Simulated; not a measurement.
# InCa3O, r2SCAN: a self-consistent calculation at fixed positions

Program: an electronic-structure code (development build), plane waves with its own PAW datasets. The cell is a known structure type with other elements put in, then strained and with its atoms displaced. It was generated, and needn't be a real material.

## Input

Lengths are in Å, energies in eV and positions fractional. Keys for the starting density, mixing and convergence are left out.

```yaml
crystal:
  lattice:
    - [4.809881, 0.004057, -0.007388]
    - [0.004057, 4.804002, 0.00396]
    - [-0.007388, 0.00396, 4.805417]
  atoms:
    - { symbol: In, position: [0.50238, 0.489863, 0.494706] }
    - { symbol: Ca, position: [0.493843, 0.009888, 0.028876] }
    - { symbol: Ca, position: [0.995631, 0.529001, 0.991266] }
    - { symbol: Ca, position: [0.01509, 0.97391, 0.503984] }
    - { symbol: O, position: [0.995961, 0.995265, 0.981693] }
kpoints:
  mp_grid: { grid: [4, 4, 4], shift: [0.0, 0.0, 0.5] }
magnetization:
  spin_polarized: false
scf:
  occupations: { method: fermi_dirac }
  lower_state_search: "off"
hamiltonian:
  pseudopotentials: { kind: paw }
  xc: r2scan
basis:
  ecutwfc: 500
```

## Result

- Free energy: -11650.5171 eV per cell, -2330.1034 eV per atom (its zero depends on the PAW datasets)
- Energy extrapolated to zero smearing: -11650.4713 eV per cell
- Valence electrons: 49
- k-points at the start of the run: 32
- Spin: not polarised

Electrons near each atom are the smooth valence density's integral over a sphere (radii in Å: In 1.40, Ca 1.40, O 0.95). The spheres may overlap, only waves up to 11 Å⁻¹ are summed, and the values aren't ionic charges.

| Atom | Electrons |
|---|---|
| In 1 | 11.57 |
| Ca 2 | 8.51 |
| Ca 3 | 8.54 |
| Ca 4 | 8.52 |
| O 5 | 5.70 |

Long-wave Fourier components of the smooth valence density, as its integral over the cell times exp(-iG·r), in electrons:

| h k l | d, Å | Re | Im |
|---|---|---|---|
| 1 0 0 | 4.810 | 2.56 | -0.51 |
| 0 0 1 | 4.805 | 2.46 | -0.46 |
| 0 1 0 | 4.804 | 2.61 | 1.65 |
| 1 0 -1 | 3.405 | 7.28 | -1.94 |
| 1 1 0 | 3.402 | 7.19 | 2.21 |
| 0 1 1 | 3.400 | 6.97 | 0.02 |
| 1 -1 0 | 3.396 | 7.07 | -4.15 |
| 0 1 -1 | 3.395 | 7.34 | 0.85 |
| 1 0 1 | 3.394 | 7.17 | 2.96 |
| 1 1 -1 | 2.778 | -18.1 | -0.59 |
| 1 -1 -1 | 2.778 | -17.9 | -0.81 |
| 1 1 1 | 2.775 | -18.2 | 1.53 |
| 1 -1 1 | 2.769 | -17.8 | 1.30 |
| 2 0 0 | 2.405 | 23.5 | -0.24 |

This state isn't known to be the ground state.
